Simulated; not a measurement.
# Tl2Li2F8, PBEsol with spin-orbit coupling: a self-consistent calculation at fixed positions

Program: an electronic-structure code (development build), plane waves with its own PAW datasets. The cell is a known structure type with other elements put in, then strained and with its atoms displaced. It was generated, and needn't be a real material.

## Input

Lengths are in Å, energies in eV and positions fractional. Keys for the starting density, mixing and convergence are left out.

```yaml
crystal:
  lattice:
    - [-0.009203, 5.292955, 0.004669]
    - [5.263302, -0.009203, 0.004416]
    - [2.622334, 2.636891, -5.639897]
  atoms:
    - { symbol: Tl, position: [0.013041, 0.030286, 0.983111] }
    - { symbol: Tl, position: [0.755939, 0.256734, 0.495485] }
    - { symbol: Li, position: [0.479577, 0.491232, 0.00111] }
    - { symbol: Li, position: [0.271906, 0.737802, 0.507325] }
    - { symbol: F, position: [0.306283, 0.377624, 0.656675] }
    - { symbol: F, position: [0.128336, 0.277674, 0.152808] }
    - { symbol: F, position: [0.039922, 0.9485, 0.651656] }
    - { symbol: F, position: [0.682321, 0.585101, 0.129877] }
    - { symbol: F, position: [0.431491, 0.836601, 0.848512] }
    - { symbol: F, position: [0.603695, 0.971652, 0.348276] }
    - { symbol: F, position: [0.759936, 0.308546, 0.842002] }
    - { symbol: F, position: [0.062385, 0.642089, 0.348556] }
kpoints:
  mp_grid: { grid: [4, 4, 3], shift: [0.0, 0.5, 0.5] }
magnetization:
  noncollinear: true
  spin_orbit: true
scf:
  occupations: { method: fermi_dirac }
hamiltonian:
  pseudopotentials: { kind: paw_fr }
  xc: pbesol
basis:
  ecutwfc: 420
```

## Result

- Free energy: -29473.4765 eV per cell, -2456.1230 eV per atom (its zero depends on the PAW datasets)
- Energy extrapolated to zero smearing: -29473.4764 eV per cell
- Valence electrons: 88
- k-points at the start of the run: 24
- Spin: spinor wavefunctions, with every site's spin moment under 0.01 μB

Electrons near each atom are the smooth valence density's integral over a sphere (radii in Å: Tl 1.40, Li 1.40, F 0.96). The spheres may overlap, only waves up to 11 Å⁻¹ are summed, and the values aren't ionic charges.

| Atom | Electrons |
|---|---|
| Tl 1 | 11.00 |
| Tl 2 | 10.92 |
| Li 3 | 4.28 |
| Li 4 | 3.98 |
| F 5 | 6.67 |
| F 6 | 6.66 |
| F 7 | 6.63 |
| F 8 | 6.61 |
| F 9 | 6.62 |
| F 10 | 6.63 |
| F 11 | 6.65 |
| F 12 | 6.62 |

Long-wave Fourier components of the smooth valence density, as its integral over the cell times exp(-iG·r), in electrons:

| h k l | d, Å | Re | Im |
|---|---|---|---|
| 0 0 1 | 5.644 | 0.59 | 1.69 |
| 1 0 0 | 4.796 | 8.50 | 5.05 |
| 1 0 1 | 4.789 | 7.11 | -4.15 |
| 0 1 0 | 4.773 | 4.69 | -8.96 |
| 0 1 1 | 4.767 | 6.13 | 7.66 |
| 1 -1 0 | 3.739 | -1.09 | 5.28 |
| 1 1 1 | 3.726 | 2.98 | -2.27 |
| 1 -1 -1 | 3.117 | 15.0 | -0.21 |
| 1 -1 1 | 3.117 | 18.5 | 3.05 |
| 1 1 0 | 3.113 | 13.5 | -5.37 |
| 1 1 2 | 3.106 | 15.3 | -1.50 |
| 1 0 -1 | 3.070 | -4.03 | 2.24 |
| 1 0 2 | 3.064 | -5.26 | -0.95 |
| 0 1 -1 | 3.063 | -3.86 | -4.57 |

This state isn't known to be the ground state.
